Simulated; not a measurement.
# AuF6Rb2Ge, r2SCAN: a self-consistent calculation at fixed positions

Program: an electronic-structure code (development build), plane waves with its own PAW datasets. The cell is a known structure type with other elements put in, at an estimated volume. It was generated, and needn't be a real material.

## Input

Lengths are in Å, energies in eV and positions fractional. Keys for the starting density, mixing and convergence are left out.

```yaml
crystal:
  lattice:
    - [0.0, 4.305652, 4.305652]
    - [4.305652, 0.0, 4.305652]
    - [4.305652, 4.305652, 0.0]
  atoms:
    - { symbol: Au, position: [0.0, 0.0, 0.0] }
    - { symbol: F, position: [0.7716, 0.2284, 0.2284] }
    - { symbol: F, position: [0.2284, 0.7716, 0.2284] }
    - { symbol: F, position: [0.2284, 0.7716, 0.7716] }
    - { symbol: F, position: [0.7716, 0.2284, 0.7716] }
    - { symbol: F, position: [0.2284, 0.2284, 0.7716] }
    - { symbol: F, position: [0.7716, 0.7716, 0.2284] }
    - { symbol: Rb, position: [0.25, 0.25, 0.25] }
    - { symbol: Rb, position: [0.75, 0.75, 0.75] }
    - { symbol: Ge, position: [0.5, 0.5, 0.5] }
kpoints:
  mp_grid: { grid: [4, 4, 4], shift: [0.0, 0.0, 0.0] }
magnetization:
  spin_polarized: false
scf:
  occupations: { method: fermi_dirac }
  lower_state_search: "off"
hamiltonian:
  pseudopotentials: { kind: paw }
  xc: r2scan
basis:
  ecutwfc: 500
```

## Result

- Free energy: -28880.9693 eV per cell, -2888.0969 eV per atom (its zero depends on the PAW datasets)
- Energy extrapolated to zero smearing: -28880.9164 eV per cell
- Valence electrons: 93
- k-points at the start of the run: 8
- Spin: not polarised

Electrons near each atom are the smooth valence density's integral over a sphere (radii in Å: Au 1.40, F 0.96, Rb 1.40, Ge 1.40). The spheres may overlap, only waves up to 11 Å⁻¹ are summed, and the values aren't ionic charges.

| Atom | Electrons |
|---|---|
| Au 1 | 18.66 |
| F 2 | 6.76 |
| F 3 | 6.76 |
| F 4 | 6.76 |
| F 5 | 6.76 |
| F 6 | 6.76 |
| F 7 | 6.76 |
| Rb 8 | 7.51 |
| Rb 9 | 7.51 |
| Ge 10 | 12.41 |

Long-wave Fourier components of the smooth valence density, as its integral over the cell times exp(-iG·r), in electrons:

| h k l | d, Å | Re | Im |
|---|---|---|---|
| 0 0 1 | 4.972 | 9.06 | 0.00 |
| 0 1 0 | 4.972 | 9.06 | 0.00 |
| 1 0 0 | 4.972 | 9.06 | 0.00 |
| 1 1 1 | 4.972 | 9.06 | 0.00 |
| 0 1 1 | 4.306 | 27.1 | 0.00 |
| 1 0 1 | 4.306 | 27.1 | 0.00 |
| 1 1 0 | 4.306 | 27.1 | 0.00 |
| 0 1 -1 | 3.045 | 19.6 | 0.00 |
| 1 0 -1 | 3.045 | 19.6 | 0.00 |
| 1 1 2 | 3.045 | 19.6 | 0.00 |
| 1 2 1 | 3.045 | 19.6 | 0.00 |
| 1 -1 0 | 3.045 | 19.6 | 0.00 |
| 2 1 1 | 3.045 | 19.6 | 0.00 |
| 0 1 2 | 2.596 | 0.12 | 0.00 |

This state isn't known to be the ground state.
